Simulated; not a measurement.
# Na4Sn4Dy4, PBE: a self-consistent calculation at fixed positions

Program: an electronic-structure code (development build), plane waves with its own PAW datasets. The cell is a known structure type with other elements put in, then strained and with its atoms displaced. It was generated, and needn't be a real material.

## Input

Lengths are in Å, energies in eV and positions fractional. Keys for the starting density, mixing and convergence are left out.

```yaml
crystal:
  lattice:
    - [7.363165, -0.049529, 0.017782]
    - [-0.031464, 4.717138, -0.036732]
    - [0.018572, -0.060391, 7.774471]
  atoms:
    - { symbol: Na, position: [0.148182, 0.239549, 0.563397] }
    - { symbol: Na, position: [0.337144, 0.748258, 0.062228] }
    - { symbol: Na, position: [0.651957, 0.248772, 0.939227] }
    - { symbol: Na, position: [0.85447, 0.736656, 0.431358] }
    - { symbol: Sn, position: [0.823194, 0.248791, 0.569831] }
    - { symbol: Sn, position: [0.674177, 0.745427, 0.076073] }
    - { symbol: Sn, position: [0.333229, 0.232087, 0.929407] }
    - { symbol: Sn, position: [0.167035, 0.752638, 0.431779] }
    - { symbol: Dy, position: [0.029617, 0.242638, 0.20778] }
    - { symbol: Dy, position: [0.473967, 0.755789, 0.71035] }
    - { symbol: Dy, position: [0.524334, 0.237646, 0.28872] }
    - { symbol: Dy, position: [0.977533, 0.743427, 0.792223] }
kpoints:
  mp_grid: { grid: [3, 4, 3], shift: [0.5, 0.0, 0.5] }
magnetization:
  spin_polarized: false
scf:
  occupations: { method: fermi_dirac }
  lower_state_search: "off"
hamiltonian:
  pseudopotentials: { kind: paw }
  xc: pbe
basis:
  ecutwfc: 420
```

## Result

- Free energy: -72445.9156 eV per cell, -6037.1596 eV per atom (its zero depends on the PAW datasets)
- Energy extrapolated to zero smearing: -72444.3170 eV per cell
- Valence electrons: 172
- k-points at the start of the run: 19
- Spin: not polarised

Electrons near each atom are the smooth valence density's integral over a sphere (radii in Å: Na 1.40, Sn 1.40, Dy 1.40). The spheres may overlap, only waves up to 11 Å⁻¹ are summed, and the values aren't ionic charges.

| Atom | Electrons |
|---|---|
| Na 1 | 8.91 |
| Na 2 | 8.86 |
| Na 3 | 8.92 |
| Na 4 | 8.95 |
| Sn 5 | 12.55 |
| Sn 6 | 12.56 |
| Sn 7 | 12.60 |
| Sn 8 | 12.60 |
| Dy 9 | 17.94 |
| Dy 10 | 17.93 |
| Dy 11 | 17.94 |
| Dy 12 | 17.93 |

Long-wave Fourier components of the smooth valence density, as its integral over the cell times exp(-iG·r), in electrons:

| h k l | d, Å | Re | Im |
|---|---|---|---|
| 0 0 1 | 7.774 | 0.57 | -0.63 |
| 1 0 0 | 7.363 | 0.67 | -0.75 |
| 1 0 1 | 5.358 | -19.7 | -0.83 |
| 1 0 -1 | 5.333 | -20.5 | -0.02 |
| 0 1 0 | 4.716 | 2.96 | 0.09 |
| 0 1 -1 | 4.060 | 29.5 | 0.63 |
| 0 1 1 | 4.005 | -28.8 | -0.94 |
| 1 -1 0 | 3.996 | -2.59 | -3.78 |
| 1 1 0 | 3.948 | -1.45 | -0.67 |
| 0 0 2 | 3.887 | -6.51 | -0.47 |
| 2 0 0 | 3.681 | 23.7 | -1.43 |
| 1 -1 1 | 3.577 | 10.9 | -2.55 |
| 1 1 -1 | 3.535 | -11.5 | -0.39 |
| 1 -1 -1 | 3.531 | 10.7 | 1.43 |

This state isn't known to be the ground state.
